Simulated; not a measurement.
# Co2Sb2S2, PBE: a self-consistent calculation at fixed positions

Program: an electronic-structure code (development build), plane waves with its own PAW datasets. The cell is strained, with displaced atoms. It was generated, and needn't be a real material.

## Input

Lengths are in Å, energies in eV and positions fractional. Keys for the starting density, mixing and convergence are left out.

```yaml
crystal:
  lattice:
    - [4.832444, -0.073434, -0.066646]
    - [-0.088187, 5.788619, -0.020036]
    - [-0.049345, -0.012353, 3.5526]
  atoms:
    - { symbol: Co, position: [0.272495, 0.014826, 0.002814] }
    - { symbol: Co, position: [0.725736, 0.540455, 0.490294] }
    - { symbol: Sb, position: [0.046586, 0.391188, 0.955441] }
    - { symbol: Sb, position: [0.93535, 0.851674, 0.526558] }
    - { symbol: S, position: [0.471948, 0.650247, 0.049577] }
    - { symbol: S, position: [0.561935, 0.128656, 0.526642] }
kpoints:
  mp_grid: { grid: [4, 3, 5], shift: [0.0, 0.5, 0.0] }
magnetization:
  spin_polarized: false
scf:
  occupations: { method: fermi_dirac, width: 0.0464 }
  lower_state_search: "off"
hamiltonian:
  pseudopotentials: { kind: paw }
  xc: pbe
basis:
  ecutwfc: 420
```

## Result

- Free energy: -25025.4227 eV per cell, -4170.9038 eV per atom (its zero depends on the PAW datasets)
- Energy extrapolated to zero smearing: -25025.4168 eV per cell
- Valence electrons: 76
- k-points at the start of the run: 31
- Spin: not polarised

Electrons near each atom are the smooth valence density's integral over a sphere (radii in Å: Co 1.39, Sb 1.40, S 1.32). The spheres may overlap, only waves up to 11 Å⁻¹ are summed, and the values aren't ionic charges.

| Atom | Electrons |
|---|---|
| Co 1 | 17.02 |
| Co 2 | 17.74 |
| Sb 3 | 13.25 |
| Sb 4 | 13.65 |
| S 5 | 5.60 |
| S 6 | 5.44 |

Long-wave Fourier components of the smooth valence density, as its integral over the cell times exp(-iG·r), in electrons:

| h k l | d, Å | Re | Im |
|---|---|---|---|
| 0 1 0 | 5.787 | -1.30 | 5.04 |
| 1 0 0 | 4.829 | 9.58 | 2.13 |
| 1 -1 0 | 3.765 | 6.38 | -21.7 |
| 1 1 0 | 3.653 | -10.5 | -20.3 |
| 0 0 1 | 3.551 | -0.38 | 2.89 |
| 0 1 -1 | 3.037 | 8.27 | -13.3 |
| 0 1 1 | 3.017 | 11.3 | -12.7 |
| 1 0 -1 | 2.900 | -0.21 | -35.8 |
| 0 2 0 | 2.893 | 21.4 | 3.41 |
| 1 0 1 | 2.824 | 0.55 | -27.1 |
| 1 -1 -1 | 2.605 | -12.1 | 12.5 |
| 1 1 -1 | 2.580 | -5.99 | -10.9 |
| 1 -1 1 | 2.562 | -14.6 | 10.5 |
| 1 -2 0 | 2.516 | -6.08 | -20.6 |

This state isn't known to be the ground state.
